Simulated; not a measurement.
# Li2PbAg, r2SCAN: a self-consistent calculation at fixed positions

Program: an electronic-structure code (development build), plane waves with its own PAW datasets. The cell is a crystal's, with a point defect. It was generated, and needn't be a real material.

## Input

Lengths are in Å, energies in eV and positions fractional. Keys for the starting density, mixing and convergence are left out.

```yaml
crystal:
  lattice:
    - [-0.017333, 3.143915, 3.263367]
    - [3.41454, -0.100719, 3.346754]
    - [3.420512, 3.233274, -0.106691]
  atoms:
    - { symbol: Li, position: [0.751353, 0.718014, 0.740958] }
    - { symbol: Li, position: [0.242449, 0.307589, 0.222182] }
    - { symbol: Pb, position: [0.97397, 0.979305, 0.064412] }
    - { symbol: Ag, position: [0.504582, 0.527874, 0.499936] }
kpoints:
  mp_grid: { grid: [5, 5, 5], shift: [0.5, 0.0, 0.5] }
magnetization:
  spin_polarized: false
scf:
  occupations: { method: fermi_dirac }
  lower_state_search: "off"
hamiltonian:
  pseudopotentials: { kind: paw }
  xc: r2scan
basis:
  ecutwfc: 500
```

## Result

- Free energy: -19935.8079 eV per cell, -4983.9520 eV per atom (its zero depends on the PAW datasets)
- Energy extrapolated to zero smearing: -19935.7823 eV per cell
- Valence electrons: 39
- k-points at the start of the run: 63
- Spin: not polarised

Electrons near each atom are the smooth valence density's integral over a sphere (radii in Å: Li 1.40, Pb 1.40, Ag 1.40). The spheres may overlap, only waves up to 11 Å⁻¹ are summed, and the values aren't ionic charges.

| Atom | Electrons |
|---|---|
| Li 1 | 2.79 |
| Li 2 | 2.78 |
| Pb 3 | 12.11 |
| Ag 4 | 18.01 |

Long-wave Fourier components of the smooth valence density, as the integral over the cell of the density times exp(-iG·r), in electrons:

| h k l | d, Å | Re | Im |
|---|---|---|---|
| 0 0 1 | 3.934 | -5.84 | -3.71 |
| 0 1 0 | 3.926 | -6.39 | 3.91 |
| 1 0 0 | 3.791 | -5.32 | 1.93 |
| 1 1 1 | 3.765 | -4.23 | 1.98 |
| 0 1 1 | 3.426 | 17.9 | -4.86 |
| 1 1 0 | 3.354 | 17.5 | -0.13 |
| 1 0 1 | 3.235 | 17.4 | -2.84 |
| 1 0 -1 | 2.405 | 18.4 | 2.43 |
| 0 1 -1 | 2.398 | 18.0 | 0.44 |
| 1 2 1 | 2.388 | 18.1 | -3.79 |
| 1 -1 0 | 2.357 | 18.6 | 1.97 |
| 1 1 2 | 2.348 | 17.9 | -4.23 |
| 2 1 1 | 2.264 | 17.8 | -1.74 |
| 0 1 2 | 2.064 | -4.63 | -1.23 |

This state isn't known to be the ground state.
